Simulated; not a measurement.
# Sn4Nd2Ni4, PBE: a self-consistent calculation at fixed positions

Program: an electronic-structure code (development build), plane waves with its own PAW datasets. The cell is strained, with displaced atoms. It was generated, and needn't be a real material.

## Input

Lengths are in Å, energies in eV and positions fractional. Keys for the starting density, mixing and convergence are left out.

```yaml
crystal:
  lattice:
    - [-2.115547, 2.125897, 5.037539]
    - [4.309349, -0.003636, 0.035694]
    - [2.108275, 6.371731, -5.038111]
  atoms:
    - { symbol: Sn, position: [0.064712, 0.361506, 0.311598] }
    - { symbol: Sn, position: [0.563771, 0.367055, 0.808243] }
    - { symbol: Sn, position: [0.40884, 0.623029, 0.1795] }
    - { symbol: Sn, position: [0.943606, 0.631274, 0.690996] }
    - { symbol: Nd, position: [0.995387, 0.980394, 0.995861] }
    - { symbol: Nd, position: [0.483684, 0.964651, 0.500969] }
    - { symbol: Ni, position: [0.12972, 0.26095, 0.622213] }
    - { symbol: Ni, position: [0.605829, 0.228429, 0.133321] }
    - { symbol: Ni, position: [0.363485, 0.758427, 0.870005] }
    - { symbol: Ni, position: [0.873978, 0.779509, 0.370455] }
kpoints:
  mp_grid: { grid: [4, 5, 3], shift: [0.5, 0.0, 0.5] }
magnetization:
  spin_polarized: false
scf:
  occupations: { method: fermi_dirac }
  lower_state_search: "off"
hamiltonian:
  pseudopotentials: { kind: paw }
  xc: pbe
basis:
  ecutwfc: 420
```

## Result

- Free energy: -62117.1722 eV per cell, -6211.7172 eV per atom (its zero depends on the PAW datasets)
- Energy extrapolated to zero smearing: -62116.5132 eV per cell
- Valence electrons: 156
- k-points at the start of the run: 30
- Spin: not polarised

Electrons near each atom are the smooth valence density's integral over a sphere (radii in Å: Sn 1.40, Nd 1.40, Ni 1.38). The spheres may overlap, only waves up to 11 Å⁻¹ are summed, and the values aren't ionic charges.

| Atom | Electrons |
|---|---|
| Sn 1 | 12.80 |
| Sn 2 | 12.70 |
| Sn 3 | 12.78 |
| Sn 4 | 12.73 |
| Nd 5 | 11.55 |
| Nd 6 | 11.55 |
| Ni 7 | 17.83 |
| Ni 8 | 17.74 |
| Ni 9 | 17.87 |
| Ni 10 | 17.75 |

Long-wave Fourier components of the smooth valence density, as its integral over the cell times exp(-iG·r), in electrons:

| h k l | d, Å | Re | Im |
|---|---|---|---|
| 0 0 1 | 7.834 | -0.30 | 0.06 |
| 1 0 0 | 5.280 | 0.28 | -5.64 |
| 1 0 -1 | 5.055 | -42.0 | -1.08 |
| 0 1 0 | 3.987 | -5.29 | 2.21 |
| 1 -1 -1 | 3.941 | -16.2 | -1.96 |
| 0 0 2 | 3.917 | -13.7 | -0.43 |
| 1 0 1 | 3.917 | -10.5 | -0.09 |
| 0 1 1 | 3.783 | -1.24 | -2.87 |
| 1 -1 0 | 3.768 | -1.14 | 2.21 |
| 1 0 -2 | 3.652 | 3.04 | -4.20 |
| 0 1 -1 | 3.361 | 1.80 | 4.11 |
| 1 -1 -2 | 3.316 | 1.68 | -0.19 |
| 1 -1 1 | 3.028 | -8.60 | -5.71 |
| 0 1 2 | 3.023 | -9.17 | 6.08 |

This state isn't known to be the ground state.
